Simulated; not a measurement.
# Rh3Cr3As3, a composed functional: a self-consistent calculation at fixed positions

Program: an electronic-structure code (development build), plane waves with its own PAW datasets. The cell is strained, with displaced atoms. It was generated, and needn't be a real material.

## Input

Lengths are in Å, energies in eV and positions fractional. Keys for the starting density, mixing and convergence are left out.

```yaml
crystal:
  lattice:
    - [6.456447, 0.128702, -0.00306]
    - [-3.116764, 5.327883, 0.044702]
    - [-0.001782, 0.029033, 3.682704]
  atoms:
    - { symbol: Rh, position: [0.28408, 0.045853, 0.05048] }
    - { symbol: Rh, position: [0.722946, 0.724051, 0.979224] }
    - { symbol: Rh, position: [0.00211, 0.2747, 0.971615] }
    - { symbol: Cr, position: [0.589855, 0.987591, 0.494067] }
    - { symbol: Cr, position: [0.419183, 0.422447, 0.522959] }
    - { symbol: Cr, position: [0.997301, 0.608338, 0.529864] }
    - { symbol: As, position: [0.022781, 0.001159, 0.498543] }
    - { symbol: As, position: [0.327662, 0.655773, 0.0103] }
    - { symbol: As, position: [0.661927, 0.332745, 0.012358] }
kpoints:
  mp_grid: { grid: [3, 4, 5], shift: [0.5, 0.0, 0.0] }
magnetization:
  spin_polarized: false
scf:
  occupations: { method: fermi_dirac }
  lower_state_search: "off"
hamiltonian:
  pseudopotentials: { kind: paw }
  xc: { exchange: { b88: 0.35, rpw86: 0.65 }, correlation: pbesol }
basis:
  ecutwfc: 420
```

## Result

- Free energy: -44194.4205 eV per cell, -4910.4912 eV per atom (its zero depends on the PAW datasets)
- Energy extrapolated to zero smearing: -44194.1935 eV per cell
- Valence electrons: 138
- k-points at the start of the run: 31
- Spin: not polarised

Electrons near each atom are the smooth valence density's integral over a sphere (radii in Å: Rh 1.40, Cr 1.40, As 1.40). The spheres may overlap, only waves up to 11 Å⁻¹ are summed, and the values aren't ionic charges.

| Atom | Electrons |
|---|---|
| Rh 1 | 16.79 |
| Rh 2 | 16.68 |
| Rh 3 | 16.64 |
| Cr 4 | 13.26 |
| Cr 5 | 13.49 |
| Cr 6 | 13.39 |
| As 7 | 14.74 |
| As 8 | 14.68 |
| As 9 | 14.93 |

Long-wave Fourier components of the smooth valence density, as its integral over the cell times exp(-iG·r), in electrons:

| h k l | d, Å | Re | Im |
|---|---|---|---|
| 1 0 0 | 5.638 | 0.20 | -1.56 |
| 1 -1 0 | 5.439 | 7.29 | -2.02 |
| 0 1 0 | 5.388 | 0.54 | -1.84 |
| 0 0 1 | 3.682 | 16.0 | 1.35 |
| 2 -1 0 | 3.226 | 3.88 | 1.18 |
| 1 1 0 | 3.194 | 2.08 | -6.10 |
| 1 0 1 | 3.093 | -10.5 | 4.84 |
| 1 -2 0 | 3.086 | 8.24 | -6.51 |
| 1 0 -1 | 3.073 | -2.80 | -3.15 |
| 0 1 1 | 3.063 | -9.40 | -11.6 |
| 1 -1 -1 | 3.062 | -0.21 | 0.11 |
| 1 -1 1 | 3.036 | -8.46 | 3.69 |
| 0 1 -1 | 3.018 | -7.22 | 0.67 |
| 2 0 0 | 2.819 | 8.45 | -2.97 |

This state isn't known to be the ground state.
